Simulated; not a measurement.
# Cu6S8P2, PBE: a self-consistent calculation at fixed positions

Program: an electronic-structure code (development build), plane waves with its own PAW datasets. The cell matches entry 7706794 of the Crystallography Open Database, at 1.043 times its volume per atom.

## Input

Lengths are in Å, energies in eV and positions fractional. Keys for the starting density, mixing and convergence are left out.

```yaml
crystal:
  lattice:
    - [7.381199, 0.0, 0.0]
    - [0.0, 6.423121, 0.0]
    - [0.0, 0.0, 6.168289]
  atoms:
    - { symbol: Cu, position: [0.5, 0.35265, 0.58397] }
    - { symbol: Cu, position: [0.0, 0.64735, 0.08397] }
    - { symbol: Cu, position: [0.24561, 0.82142, 0.57297] }
    - { symbol: Cu, position: [0.25439, 0.17858, 0.07297] }
    - { symbol: Cu, position: [0.75439, 0.82142, 0.57297] }
    - { symbol: Cu, position: [0.74561, 0.17858, 0.07297] }
    - { symbol: S, position: [0.2332, 0.16833, 0.6968] }
    - { symbol: S, position: [0.2668, 0.83167, 0.1968] }
    - { symbol: S, position: [0.7668, 0.16833, 0.6968] }
    - { symbol: S, position: [0.7332, 0.83167, 0.1968] }
    - { symbol: S, position: [0.0, 0.3177, 0.2447] }
    - { symbol: S, position: [0.5, 0.6823, 0.7447] }
    - { symbol: S, position: [0.0, 0.6281, 0.704] }
    - { symbol: S, position: [0.5, 0.3719, 0.204] }
    - { symbol: P, position: [0.0, 0.3231, 0.5853] }
    - { symbol: P, position: [0.5, 0.6769, 0.0853] }
kpoints:
  mp_grid: { grid: [3, 3, 3], shift: [0.0, 0.5, 0.0] }
magnetization:
  spin_polarized: false
scf:
  occupations: { method: fermi_dirac }
  lower_state_search: "off"
hamiltonian:
  pseudopotentials: { kind: paw }
  xc: pbe
basis:
  ecutwfc: 420
```

## Result

- Free energy: -48483.1854 eV per cell, -3030.1991 eV per atom (its zero depends on the PAW datasets)
- Energy extrapolated to zero smearing: -48483.1845 eV per cell
- Valence electrons: 172
- k-points at the start of the run: 8
- Spin: not polarised

Electrons near each atom are the smooth valence density's integral over a sphere (radii in Å: Cu 1.40, S 1.32, P 1.39). The spheres may overlap, only waves up to 11 Å⁻¹ are summed, and the values aren't ionic charges.

| Atom | Electrons |
|---|---|
| Cu 1 | 18.56 |
| Cu 2 | 18.56 |
| Cu 3 | 18.64 |
| Cu 4 | 18.64 |
| Cu 5 | 18.64 |
| Cu 6 | 18.64 |
| S 7 | 5.51 |
| S 8 | 5.51 |
| S 9 | 5.51 |
| S 10 | 5.51 |
| S 11 | 5.55 |
| S 12 | 5.55 |
| S 13 | 5.54 |
| S 14 | 5.54 |
| P 15 | 5.35 |
| P 16 | 5.35 |

Long-wave Fourier components of the smooth valence density, as its integral over the cell times exp(-iG·r), in electrons:

| h k l | d, Å | Re | Im |
|---|---|---|---|
| 0 1 0 | 6.423 | 4.75 | 0.00 |
| 1 1 0 | 4.845 | 0.00 | 19.8 |
| 1 -1 0 | 4.845 | 0.00 | -19.8 |
| 1 0 1 | 4.733 | 19.3 | -11.6 |
| 1 0 -1 | 4.733 | 19.3 | 11.6 |
| 0 1 1 | 4.449 | -10.1 | -23.4 |
| 0 1 -1 | 4.449 | 10.1 | -23.4 |
| 1 1 1 | 3.810 | -14.3 | 7.83 |
| 1 1 -1 | 3.810 | -14.3 | -7.83 |
| 1 -1 1 | 3.810 | -14.3 | 7.83 |
| 1 -1 -1 | 3.810 | -14.3 | -7.83 |
| 2 0 0 | 3.691 | -26.6 | 0.00 |
| 0 2 0 | 3.212 | -57.9 | 0.00 |
| 2 1 0 | 3.200 | -57.4 | 0.00 |

This state isn't known to be the ground state.
